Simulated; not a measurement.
# ZnAgF3, r2SCAN with spin-orbit coupling: a self-consistent calculation at fixed positions

Program: an electronic-structure code (development build), plane waves with its own PAW datasets. The cell matches entry 4119063 of the Crystallography Open Database, at 1.026 times its volume per atom.

## Input

Lengths are in Å, energies in eV and positions fractional. Keys for the starting density, mixing and convergence are left out.

```yaml
crystal:
  lattice:
    - [3.923431, 0.0, 0.0]
    - [0.0, 3.923431, 0.0]
    - [0.0, 0.0, 3.923431]
  atoms:
    - { symbol: Zn, position: [0.5, 0.5, 0.5] }
    - { symbol: Ag, position: [0.0, 0.0, 0.0] }
    - { symbol: F, position: [0.5, 0.5, 0.0] }
    - { symbol: F, position: [0.0, 0.5, 0.5] }
    - { symbol: F, position: [0.5, 0.0, 0.5] }
kpoints:
  mp_grid: { grid: [5, 5, 5], shift: [0.0, 0.0, 0.0] }
magnetization:
  noncollinear: true
  spin_orbit: true
scf:
  occupations: { method: methfessel_paxton, width: 0.0116 }
hamiltonian:
  pseudopotentials: { kind: paw_fr }
  xc: r2scan
basis:
  ecutwfc: 500
```

## Result

- Free energy: -13350.0591 eV per cell, -2670.0118 eV per atom (its zero depends on the PAW datasets)
- Energy extrapolated to zero smearing: -13350.0591 eV per cell
- Valence electrons: 52
- k-points at the start of the run: 10
- Spin: spinor wavefunctions, with every site's spin moment under 0.01 μB

Electrons near each atom are the smooth valence density's integral over a sphere (radii in Å: Zn 1.40, Ag 1.40, F 0.96). The spheres may overlap, only waves up to 11 Å⁻¹ are summed, and the values aren't ionic charges.

| Atom | Electrons |
|---|---|
| Zn 1 | 12.06 |
| Ag 2 | 17.70 |
| F 3 | 6.76 |
| F 4 | 6.76 |
| F 5 | 6.76 |

Long-wave Fourier components of the smooth valence density, as its integral over the cell times exp(-iG·r), in electrons:

| h k l | d, Å | Re | Im |
|---|---|---|---|
| 0 0 1 | 3.923 | -0.81 | 0.00 |
| 0 1 0 | 3.923 | -0.81 | 0.00 |
| 1 0 0 | 3.923 | -0.81 | 0.00 |
| 0 1 1 | 2.774 | 14.8 | 0.00 |
| 0 1 -1 | 2.774 | 14.8 | 0.00 |
| 1 0 1 | 2.774 | 14.8 | 0.00 |
| 1 0 -1 | 2.774 | 14.8 | 0.00 |
| 1 1 0 | 2.774 | 14.8 | 0.00 |
| 1 -1 0 | 2.774 | 14.8 | 0.00 |
| 1 1 1 | 2.265 | 16.4 | 0.00 |
| 1 1 -1 | 2.265 | 16.4 | 0.00 |
| 1 -1 1 | 2.265 | 16.4 | 0.00 |
| 1 -1 -1 | 2.265 | 16.4 | 0.00 |
| 0 0 2 | 1.962 | 26.5 | 0.00 |

This state isn't known to be the ground state.
